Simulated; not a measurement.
# NaScTe2, RPBE: a self-consistent calculation at fixed positions

Program: an electronic-structure code (development build), plane waves with its own PAW datasets. The cell is a known structure type with other elements put in, at an estimated volume, with no exact symmetry. It was generated, and needn't be a real material.

## Input

Lengths are in Å, energies in eV and positions fractional. Keys for the starting density, mixing and convergence are left out.

```yaml
crystal:
  lattice:
    - [4.15988343, 0.00944339, -0.001211]
    - [-2.07176368, 3.58976377, 0.00895214]
    - [-2.07937094, 1.21058708, 7.48525844]
  atoms:
    - { symbol: Na, position: [0.049274, 0.885868, 0.973731] }
    - { symbol: Sc, position: [0.540501, 0.551637, 0.476586] }
    - { symbol: Te, position: [0.260141, 0.68513, 0.728362] }
    - { symbol: Te, position: [0.699335, 0.275128, 0.284974] }
kpoints:
  mp_grid: { grid: [5, 5, 3], shift: [0.5, 0.5, 0.5] }
magnetization:
  spin_polarized: false
scf:
  occupations: { method: fermi_dirac }
  lower_state_search: "off"
hamiltonian:
  pseudopotentials: { kind: paw }
  xc: rpbe
basis:
  ecutwfc: 420
```

## Result

- Free energy: -17610.5926 eV per cell, -4402.6481 eV per atom (its zero depends on the PAW datasets)
- Energy extrapolated to zero smearing: -17610.5909 eV per cell
- Valence electrons: 52
- k-points at the start of the run: 38
- Spin: not polarised

Electrons near each atom are the smooth valence density's integral over a sphere (radii in Å: Na 1.40, Sc 1.40, Te 1.40). The spheres may overlap, only waves up to 11 Å⁻¹ are summed, and the values aren't ionic charges.

| Atom | Electrons |
|---|---|
| Na 1 | 8.30 |
| Sc 2 | 9.58 |
| Te 3 | 14.24 |
| Te 4 | 14.35 |

Long-wave Fourier components of the smooth valence density, as its integral over the cell times exp(-iG·r), in electrons:

| h k l | d, Å | Re | Im |
|---|---|---|---|
| 0 0 1 | 7.482 | -6.57 | 0.22 |
| 0 0 2 | 3.741 | -7.11 | 6.24 |
| 1 0 0 | 3.563 | -4.29 | -0.85 |
| 1 -1 -1 | 3.550 | 8.61 | -5.43 |
| 0 1 0 | 3.547 | -7.43 | 6.17 |
| 1 0 -1 | 3.433 | -6.76 | -9.28 |
| 0 1 1 | 3.428 | -7.51 | 2.61 |
| 1 -1 0 | 3.420 | -8.19 | -5.56 |
| 1 0 1 | 3.037 | 32.0 | -0.02 |
| 1 -1 -2 | 3.030 | 20.2 | -6.79 |
| 0 1 -1 | 3.020 | 29.9 | 3.75 |
| 0 1 2 | 2.812 | 7.86 | 6.25 |
| 1 0 -2 | 2.810 | 9.14 | 1.19 |
| 1 -1 1 | 2.801 | -6.76 | -5.97 |

This state isn't known to be the ground state.
